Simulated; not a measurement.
# Ce2Br2O2, B3LYP: a self-consistent calculation at fixed positions

Program: an electronic-structure code (development build), plane waves with its own PAW datasets. The cell is a known structure type with other elements put in, at an estimated volume. It was generated, and needn't be a real material.

## Input

Lengths are in Å, energies in eV and positions fractional. Keys for the starting density, mixing and convergence are left out.

```yaml
crystal:
  lattice:
    - [4.075158, 0.0, 0.0]
    - [0.0, 4.075158, 0.0]
    - [0.0, 0.0, 7.822829]
  atoms:
    - { symbol: Ce, position: [0.0, 0.5, 0.1789], spin: 1.0 }
    - { symbol: Ce, position: [0.5, 0.0, 0.8211], spin: 1.0 }
    - { symbol: Br, position: [0.0, 0.5, 0.6183] }
    - { symbol: Br, position: [0.5, 0.0, 0.3817] }
    - { symbol: O, position: [0.0, 0.0, 0.0] }
    - { symbol: O, position: [0.5, 0.5, 0.0] }
kpoints:
  mp_grid: { grid: [3, 3, 1], shift: [0, 0, 0] }
magnetization:
  spin_polarized: true
scf:
  occupations: { method: fermi_dirac }
hamiltonian:
  pseudopotentials: { kind: paw }
  xc: b3lyp
total_charge: 1
basis:
  ecutwfc: 420
```

## Result

The hybrid ran on the mesh above. Its free energy and density were then corrected to a 5×5×3 mesh, by adding the change that a BLYP run showed between the two meshes.

- Free energy: -19928.8017 eV per cell, -3321.4670 eV per atom (its zero depends on the PAW datasets)
- Valence electrons: 49
- Spin: collinear
- Total spin moment of the cell: about 1.0 μB

Electrons near each atom are the smooth valence density's integral over a sphere (radii in Å: Ce 1.40, Br 1.40, O 0.95). The spheres may overlap, only waves up to 11 Å⁻¹ are summed, and the values aren't ionic charges. The spin moments are the program's own, from other spheres that don't overlap.

| Atom | Electrons | Spin moment, μB |
|---|---|---|
| Ce 1 | 8.96 | 0.57 |
| Ce 2 | 8.96 | 0.57 |
| Br 3 | 6.07 | -0.02 |
| Br 4 | 6.07 | -0.02 |
| O 5 | 5.63 | -0.09 |
| O 6 | 5.63 | -0.09 |

Long-wave Fourier components of the smooth valence density, as its integral over the cell times exp(-iG·r), in electrons:

| h k l | d, Å | Re | Im |
|---|---|---|---|
| 0 0 1 | 7.823 | 11.3 | 0.00 |
| 0 0 2 | 3.911 | 3.22 | 0.00 |
| 0 1 1 | 3.614 | 0.00 | 5.22 |
| 0 1 -1 | 3.614 | 0.00 | -5.22 |
| 1 0 1 | 3.614 | 0.00 | -5.22 |
| 1 0 -1 | 3.614 | 0.00 | 5.22 |
| 1 1 0 | 2.882 | -4.77 | 0.00 |
| 1 -1 0 | 2.882 | -4.76 | 0.00 |
| 0 1 2 | 2.822 | 0.00 | 11.4 |
| 0 1 -2 | 2.822 | 0.00 | -11.4 |
| 1 0 2 | 2.822 | 0.00 | -11.4 |
| 1 0 -2 | 2.822 | 0.00 | 11.4 |
| 1 1 1 | 2.704 | 8.64 | 0.00 |
| 1 1 -1 | 2.704 | 8.64 | 0.00 |

This state isn't known to be the ground state. A hybrid can settle in a wrong state on a partly filled d or f shell, so these values are doubtful.
